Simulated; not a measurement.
# BeNi4, PBE: a self-consistent calculation at fixed positions

Program: an electronic-structure code (development build), plane waves with its own PAW datasets. The cell is a crystal's, with a point defect. It was generated, and needn't be a real material.

## Input

Lengths are in Å, energies in eV and positions fractional. Keys for the starting density, mixing and convergence are left out.

```yaml
crystal:
  lattice:
    - [-0.024561, 3.196631, 3.196869]
    - [3.212719, -0.036825, 3.209133]
    - [3.18727, 3.183446, -0.011376]
  atoms:
    - { symbol: Be, position: [0.24498, 0.25538, 0.234826] }
    - { symbol: Ni, position: [0.610546, 0.63396, 0.623479] }
    - { symbol: Ni, position: [0.139126, 0.623889, 0.613768] }
    - { symbol: Ni, position: [0.625402, 0.624258, 0.152257] }
    - { symbol: Ni, position: [0.642768, 0.133854, 0.607413] }
kpoints:
  mp_grid: { grid: [5, 5, 5], shift: [0.0, 0.0, 0.5] }
magnetization:
  spin_polarized: false
scf:
  occupations: { method: fermi_dirac }
  lower_state_search: "off"
hamiltonian:
  pseudopotentials: { kind: paw }
  xc: pbe
basis:
  ecutwfc: 420
```

## Result

- Free energy: -23448.7366 eV per cell, -4689.7473 eV per atom (its zero depends on the PAW datasets)
- Energy extrapolated to zero smearing: -23448.6539 eV per cell
- Valence electrons: 74
- k-points at the start of the run: 63
- Spin: not polarised

Electrons near each atom are the smooth valence density's integral over a sphere (radii in Å: Be 1.31, Ni 1.38). The spheres may overlap, only waves up to 11 Å⁻¹ are summed, and the values aren't ionic charges.

| Atom | Electrons |
|---|---|
| Be 1 | 1.53 |
| Ni 2 | 18.10 |
| Ni 3 | 18.05 |
| Ni 4 | 18.17 |
| Ni 5 | 18.01 |

Long-wave Fourier components of the smooth valence density, as its integral over the cell times exp(-iG·r), in electrons:

| h k l | d, Å | Re | Im |
|---|---|---|---|
| 0 1 0 | 3.735 | -21.1 | 20.1 |
| 1 0 0 | 3.716 | -21.5 | 19.4 |
| 0 0 1 | 3.696 | -24.7 | 16.4 |
| 1 1 1 | 3.678 | -23.7 | -17.0 |
| 0 1 1 | 3.212 | 1.49 | -0.20 |
| 1 1 0 | 3.209 | 3.50 | -0.24 |
| 1 0 1 | 3.208 | 3.58 | -0.22 |
| 1 -1 0 | 2.288 | 0.08 | 3.38 |
| 0 1 -1 | 2.277 | 0.43 | -1.66 |
| 1 2 1 | 2.270 | 0.06 | -0.51 |
| 1 0 -1 | 2.270 | 0.13 | -1.74 |
| 2 1 1 | 2.260 | -0.04 | -4.25 |
| 1 1 2 | 2.252 | 0.79 | 4.53 |
| 1 -1 1 | 1.947 | 12.2 | -16.6 |

This state isn't known to be the ground state.
